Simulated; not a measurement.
# Cl2N2Zr2Ho2H4, LDA: a self-consistent calculation at fixed positions

Program: an electronic-structure code (development build), plane waves with its own PAW datasets. The cell is a stack of two films. It was generated, and needn't be a real material.

## Input

Lengths are in Å, energies in eV and positions fractional. Keys for the starting density, mixing and convergence are left out.

```yaml
crystal:
  lattice:
    - [3.646784, 0.014638, 0.020996]
    - [1.836068, 3.114993, 0.015782]
    - [0.088379, 0.025682, 15.034409]
  atoms:
    - { symbol: Cl, position: [0.048188, 0.223461, 0.395037] }
    - { symbol: Cl, position: [0.366568, 0.577417, 0.2014] }
    - { symbol: "N", position: [0.044368, 0.232581, 0.067482] }
    - { symbol: "N", position: [0.392811, 0.564515, 0.528584] }
    - { symbol: Zr, position: [0.698587, 0.922844, 0.509288] }
    - { symbol: Zr, position: [0.689908, 0.902493, 0.081252] }
    - { symbol: Ho, position: [0.175532, 0.502668, 0.698611] }
    - { symbol: Ho, position: [0.525074, 0.816673, 0.900676] }
    - { symbol: H, position: [0.505529, 0.844247, 0.750035] }
    - { symbol: H, position: [0.838099, 0.169993, 0.950762] }
    - { symbol: H, position: [0.832678, 0.154205, 0.650158] }
    - { symbol: H, position: [0.172004, 0.497148, 0.850393] }
kpoints:
  mp_grid: { grid: [6, 6, 2], shift: [0.0, 0.5, 0.0] }
magnetization:
  spin_polarized: false
scf:
  occupations: { method: fermi_dirac }
  lower_state_search: "off"
hamiltonian:
  pseudopotentials: { kind: paw }
  xc: lda
basis:
  ecutwfc: 420
```

## Result

- Free energy: -33260.5435 eV per cell, -2771.7120 eV per atom (its zero depends on the PAW datasets)
- Energy extrapolated to zero smearing: -33259.8754 eV per cell
- Valence electrons: 94
- k-points at the start of the run: 36
- Spin: not polarised

Electrons near each atom are the smooth valence density's integral over a sphere (radii in Å: Cl 1.28, N 1.02, Zr 1.40, Ho 1.40, H 0.66). The spheres may overlap, only waves up to 11 Å⁻¹ are summed, and the values aren't ionic charges.

| Atom | Electrons |
|---|---|
| Cl 1 | 6.23 |
| Cl 2 | 6.19 |
| N 3 | 4.93 |
| N 4 | 4.95 |
| Zr 5 | 10.29 |
| Zr 6 | 10.36 |
| Ho 7 | 19.05 |
| Ho 8 | 19.11 |
| H 9 | 0.67 |
| H 10 | 0.66 |
| H 11 | 0.66 |
| H 12 | 0.67 |

Long-wave Fourier components of the smooth valence density, as its integral over the cell times exp(-iG·r), in electrons:

| h k l | d, Å | Re | Im |
|---|---|---|---|
| 0 0 1 | 15.034 | 5.93 | 17.5 |
| 0 0 2 | 7.517 | 9.71 | -5.60 |
| 0 0 3 | 5.011 | -3.35 | -3.79 |
| 0 0 4 | 3.758 | -4.43 | 16.6 |
| 1 1 0 | 3.156 | -16.9 | 3.69 |
| 1 0 0 | 3.134 | -9.70 | -5.17 |
| 0 1 0 | 3.108 | -2.90 | 14.6 |
| 1 1 1 | 3.096 | -13.2 | -25.2 |
| 1 1 -1 | 3.082 | -0.57 | -5.36 |
| 1 0 1 | 3.073 | -0.96 | 3.20 |
| 1 0 -1 | 3.063 | -19.6 | 8.87 |
| 0 1 1 | 3.045 | 1.52 | -0.85 |
| 0 1 -1 | 3.041 | 17.9 | 18.4 |
| 0 0 5 | 3.007 | -35.0 | -1.78 |

This state isn't known to be the ground state.
